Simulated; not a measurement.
# Pt3V, a composed functional: a self-consistent calculation at fixed positions

Program: an electronic-structure code (development build), plane waves with its own PAW datasets. The cell matches entry 1523068 of the Crystallography Open Database, at 1.003 times its volume per atom.

## Input

Lengths are in Å, energies in eV and positions fractional. Keys for the starting density, mixing and convergence are left out.

```yaml
crystal:
  lattice:
    - [-1.92132785, 1.92132785, 3.90171188]
    - [1.92132785, -1.92132785, 3.90171188]
    - [1.92132785, 1.92132785, -3.90171188]
  atoms:
    - { symbol: Pt, position: [0.75, 0.25, 0.5] }
    - { symbol: Pt, position: [0.25, 0.75, 0.5] }
    - { symbol: Pt, position: [0.5, 0.5, 0.0] }
    - { symbol: V, position: [0.0, 0.0, 0.0] }
kpoints:
  mp_grid: { grid: [5, 5, 7], shift: [0.5, 0.5, 0.0] }
magnetization:
  spin_polarized: false
scf:
  occupations: { method: cold, width: 0.0124 }
  lower_state_search: "off"
hamiltonian:
  pseudopotentials: { kind: paw }
  xc: { exchange: r2scan, correlation: pbesol }
basis:
  ecutwfc: 500
```

## Result

- Free energy: -40573.6404 eV per cell, -10143.4101 eV per atom (its zero depends on the PAW datasets)
- Energy extrapolated to zero smearing: -40573.6404 eV per cell
- Valence electrons: 67
- k-points at the start of the run: 54
- Spin: not polarised

Electrons near each atom are the smooth valence density's integral over a sphere (radii in Å: Pt 1.40, V 1.40). The spheres may overlap, only waves up to 11 Å⁻¹ are summed, and the values aren't ionic charges.

| Atom | Electrons |
|---|---|
| Pt 1 | 17.27 |
| Pt 2 | 17.27 |
| Pt 3 | 17.28 |
| V 4 | 12.25 |

Long-wave Fourier components of the smooth valence density, as its integral over the cell times exp(-iG·r), in electrons:

| h k l | d, Å | Re | Im |
|---|---|---|---|
| 1 1 -1 | 3.902 | -3.46 | 0.00 |
| 0 1 0 | 3.447 | -3.13 | 0.00 |
| 0 1 -1 | 3.447 | -3.13 | 0.00 |
| 1 0 0 | 3.447 | -3.13 | 0.00 |
| 1 0 -1 | 3.447 | -3.13 | 0.00 |
| 0 0 1 | 2.717 | -2.20 | 0.00 |
| 1 -1 0 | 2.717 | -2.19 | 0.00 |
| 1 1 0 | 2.230 | 29.2 | 0.00 |
| 0 2 -1 | 2.230 | 29.2 | 0.00 |
| 1 1 -2 | 2.230 | 29.2 | 0.00 |
| 2 0 -1 | 2.230 | 29.2 | 0.00 |
| 1 2 -2 | 2.154 | -1.14 | 0.00 |
| 1 2 -1 | 2.154 | -1.14 | 0.00 |
| 2 1 -1 | 2.154 | -1.14 | 0.00 |

This state isn't known to be the ground state.
